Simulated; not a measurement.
# Bi2CaC2O8, PBE: a self-consistent calculation at fixed positions

Program: an electronic-structure code (development build), plane waves with its own PAW datasets. The cell matches entry 9004678 of the Crystallography Open Database, at 0.978 times its volume per atom.

## Input

Lengths are in Å, energies in eV and positions fractional. Keys for the starting density, mixing and convergence are left out.

```yaml
crystal:
  lattice:
    - [0.0, 3.746141, 0.0]
    - [3.74485, 0.0, 0.0]
    - [1.872425, 1.87307, -10.782239]
  atoms:
    - { symbol: Bi, position: [0.69085, 0.69085, 0.6183] }
    - { symbol: Bi, position: [0.30915, 0.30915, 0.3817] }
    - { symbol: Ca, position: [0.5, 0.5, 0.0] }
    - { symbol: C, position: [0.9107, 0.9107, 0.1786] }
    - { symbol: C, position: [0.0893, 0.0893, 0.8214] }
    - { symbol: O, position: [0.2558, 0.7558, 0.4884] }
    - { symbol: O, position: [0.7442, 0.2442, 0.5116] }
    - { symbol: O, position: [0.6449, 0.9379, 0.1242] }
    - { symbol: O, position: [0.2309, 0.9379, 0.1242] }
    - { symbol: O, position: [0.3551, 0.0621, 0.8758] }
    - { symbol: O, position: [0.7691, 0.0621, 0.8758] }
    - { symbol: O, position: [0.8498, 0.8498, 0.3004] }
    - { symbol: O, position: [0.1502, 0.1502, 0.6996] }
kpoints:
  mp_grid: { grid: [5, 5, 2], shift: [0.5, 0.5, 0.0] }
magnetization:
  spin_polarized: false
scf:
  occupations: { method: fermi_dirac }
  lower_state_search: "off"
hamiltonian:
  pseudopotentials: { kind: paw }
  xc: pbe
basis:
  ecutwfc: 420
```

## Result

- Free energy: -31640.2835 eV per cell, -2433.8680 eV per atom (its zero depends on the PAW datasets)
- Energy extrapolated to zero smearing: -31640.1997 eV per cell
- Valence electrons: 96
- k-points at the start of the run: 26
- Spin: not polarised

Electrons near each atom are the smooth valence density's integral over a sphere (radii in Å: Bi 1.40, Ca 1.40, C 1.06, O 0.95). The spheres may overlap, only waves up to 11 Å⁻¹ are summed, and the values aren't ionic charges.

| Atom | Electrons |
|---|---|
| Bi 1 | 12.73 |
| Bi 2 | 12.73 |
| Ca 3 | 8.55 |
| C 4 | 6.27 |
| C 5 | 6.27 |
| O 6 | 5.72 |
| O 7 | 5.72 |
| O 8 | 6.16 |
| O 9 | 6.16 |
| O 10 | 6.16 |
| O 11 | 6.16 |
| O 12 | 5.91 |
| O 13 | 5.91 |

Long-wave Fourier components of the smooth valence density, as the integral over the cell of the density times exp(-iG·r), in electrons:

| h k l | d, Å | Re | Im |
|---|---|---|---|
| 0 0 1 | 10.782 | -6.79 | 0.00 |
| 0 0 2 | 5.391 | 8.30 | 0.00 |
| 1 0 0 | 3.691 | -8.57 | 0.00 |
| 1 0 1 | 3.691 | -8.57 | 0.00 |
| 0 1 0 | 3.690 | 15.5 | 0.00 |
| 0 1 1 | 3.690 | 15.5 | 0.00 |
| 0 0 3 | 3.594 | -2.00 | 0.00 |
| 1 0 2 | 3.322 | -0.93 | 0.00 |
| 1 0 -1 | 3.322 | -0.93 | 0.00 |
| 0 1 2 | 3.321 | 6.34 | 0.00 |
| 0 1 -1 | 3.321 | 6.34 | 0.00 |
| 1 0 3 | 2.828 | -22.9 | 0.00 |
| 1 0 -2 | 2.828 | -22.9 | 0.00 |
| 0 1 3 | 2.828 | -27.7 | 0.00 |

This state isn't known to be the ground state.
